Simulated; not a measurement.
# H2F2O2, r2SCAN: a self-consistent calculation at fixed positions

Program: an electronic-structure code (development build), plane waves with its own PAW datasets. The cell is a known structure type with other elements put in, at an estimated volume. It was generated, and needn't be a real material.

## Input

Lengths are in Å, energies in eV and positions fractional. Keys for the starting density, mixing and convergence are left out.

```yaml
crystal:
  lattice:
    - [2.962455, 0.0, 0.0]
    - [0.0, 2.962455, 0.0]
    - [0.0, 0.0, 4.916919]
  atoms:
    - { symbol: H, position: [0.0, 0.5, 0.2077] }
    - { symbol: H, position: [0.5, 0.0, 0.7923] }
    - { symbol: F, position: [0.0, 0.5, 0.6524] }
    - { symbol: F, position: [0.5, 0.0, 0.3476] }
    - { symbol: O, position: [0.0, 0.0, 0.0] }
    - { symbol: O, position: [0.5, 0.5, 0.0] }
kpoints:
  mp_grid: { grid: [6, 6, 4], shift: [0.0, 0.0, 0.0] }
magnetization:
  spin_polarized: false
scf:
  occupations: { method: fermi_dirac }
  lower_state_search: "off"
hamiltonian:
  pseudopotentials: { kind: paw }
  xc: r2scan
basis:
  ecutwfc: 500
```

## Result

- Free energy: -2770.5660 eV per cell, -461.7610 eV per atom (its zero depends on the PAW datasets)
- Energy extrapolated to zero smearing: -2770.4712 eV per cell
- Valence electrons: 28
- k-points at the start of the run: 30
- Spin: not polarised

Electrons near each atom are the smooth valence density's integral over a sphere (radii in Å: H 0.66, F 0.96, O 0.95). The spheres may overlap, only waves up to 11 Å⁻¹ are summed, and the values aren't ionic charges.

| Atom | Electrons |
|---|---|
| H 1 | 0.29 |
| H 2 | 0.29 |
| F 3 | 6.50 |
| F 4 | 6.50 |
| O 5 | 5.23 |
| O 6 | 5.23 |

Long-wave Fourier components of the smooth valence density, as its integral over the cell times exp(-iG·r), in electrons:

| h k l | d, Å | Re | Im |
|---|---|---|---|
| 0 0 1 | 4.917 | 3.39 | 0.00 |
| 0 1 1 | 2.538 | 0.00 | -7.40 |
| 0 1 -1 | 2.538 | 0.00 | 7.40 |
| 1 0 1 | 2.538 | 0.00 | 7.40 |
| 1 0 -1 | 2.538 | 0.00 | -7.40 |
| 0 0 2 | 2.458 | 3.49 | 0.00 |
| 1 1 0 | 2.095 | -2.47 | 0.00 |
| 1 -1 0 | 2.095 | -2.47 | 0.00 |
| 1 1 1 | 1.927 | 9.66 | 0.00 |
| 1 1 -1 | 1.927 | 9.66 | 0.00 |
| 1 -1 1 | 1.927 | 9.66 | 0.00 |
| 1 -1 -1 | 1.927 | 9.66 | 0.00 |
| 0 1 2 | 1.892 | 0.00 | 7.21 |
| 0 1 -2 | 1.892 | 0.00 | -7.21 |

This state isn't known to be the ground state.
